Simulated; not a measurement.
# Zn5Cu4, PBE: a self-consistent calculation at fixed positions

Program: an electronic-structure code (development build), plane waves with its own PAW datasets. The cell is a known structure type with other elements put in, then strained and with its atoms displaced. It was generated, and needn't be a real material.

## Input

Lengths are in Å, energies in eV and positions fractional. Keys for the starting density, mixing and convergence are left out.

```yaml
crystal:
  lattice:
    - [0.01505, -0.049535, 3.143887]
    - [4.402967, -4.600713, 1.661188]
    - [4.279246, 4.492043, -1.619595]
  atoms:
    - { symbol: Zn, position: [0.323187, 0.006393, 0.656816] }
    - { symbol: Zn, position: [0.317648, 0.339396, 0.993208] }
    - { symbol: Zn, position: [0.677647, 0.996895, 0.347295] }
    - { symbol: Zn, position: [0.686548, 0.652443, 0.005565] }
    - { symbol: Cu, position: [0.001334, 0.34455, 0.352177] }
    - { symbol: Cu, position: [0.346516, 0.657095, 0.351486] }
    - { symbol: Cu, position: [0.986729, 0.659294, 0.656933] }
    - { symbol: Cu, position: [0.663527, 0.344268, 0.652254] }
    - { symbol: Zn, position: [0.006321, 0.010204, 0.006569] }
kpoints:
  mp_grid: { grid: [6, 3, 3], shift: [0.0, 0.0, 0.5] }
magnetization:
  spin_polarized: false
scf:
  occupations: { method: fermi_dirac, width: 0.0704 }
  lower_state_search: "off"
hamiltonian:
  pseudopotentials: { kind: paw }
  xc: pbe
basis:
  ecutwfc: 420
```

## Result

- Free energy: -43095.8902 eV per cell, -4788.4322 eV per atom (its zero depends on the PAW datasets)
- Energy extrapolated to zero smearing: -43095.8695 eV per cell
- Valence electrons: 136
- k-points at the start of the run: 28
- Spin: not polarised

Electrons near each atom are the smooth valence density's integral over a sphere (radii in Å: Zn 1.40, Cu 1.40). The spheres may overlap, only waves up to 11 Å⁻¹ are summed, and the values aren't ionic charges.

| Atom | Electrons |
|---|---|
| Zn 1 | 11.40 |
| Zn 2 | 11.41 |
| Zn 3 | 11.42 |
| Zn 4 | 11.35 |
| Cu 5 | 18.63 |
| Cu 6 | 18.66 |
| Cu 7 | 18.64 |
| Cu 8 | 18.69 |
| Zn 9 | 11.37 |

Long-wave Fourier components of the smooth valence density, as its integral over the cell times exp(-iG·r), in electrons:

| h k l | d, Å | Re | Im |
|---|---|---|---|
| 0 1 0 | 6.338 | -18.7 | -0.91 |
| 0 0 1 | 6.186 | -20.8 | 0.62 |
| 0 1 -1 | 4.519 | 8.21 | -0.05 |
| 0 1 1 | 4.340 | 9.82 | -1.14 |
| 0 2 0 | 3.169 | -4.04 | -1.43 |
| 0 0 2 | 3.093 | 0.19 | 0.38 |
| 1 1 -1 | 2.997 | 3.69 | 1.40 |
| 1 1 0 | 2.963 | 3.36 | -2.36 |
| 1 0 -1 | 2.946 | 6.22 | -1.55 |
| 1 0 0 | 2.941 | 7.45 | 1.36 |
| 0 2 -1 | 2.868 | 5.24 | -0.89 |
| 0 1 -2 | 2.825 | 2.89 | -0.36 |
| 0 2 1 | 2.775 | 5.66 | -2.62 |
| 0 1 2 | 2.736 | 3.69 | -2.61 |

This state isn't known to be the ground state.
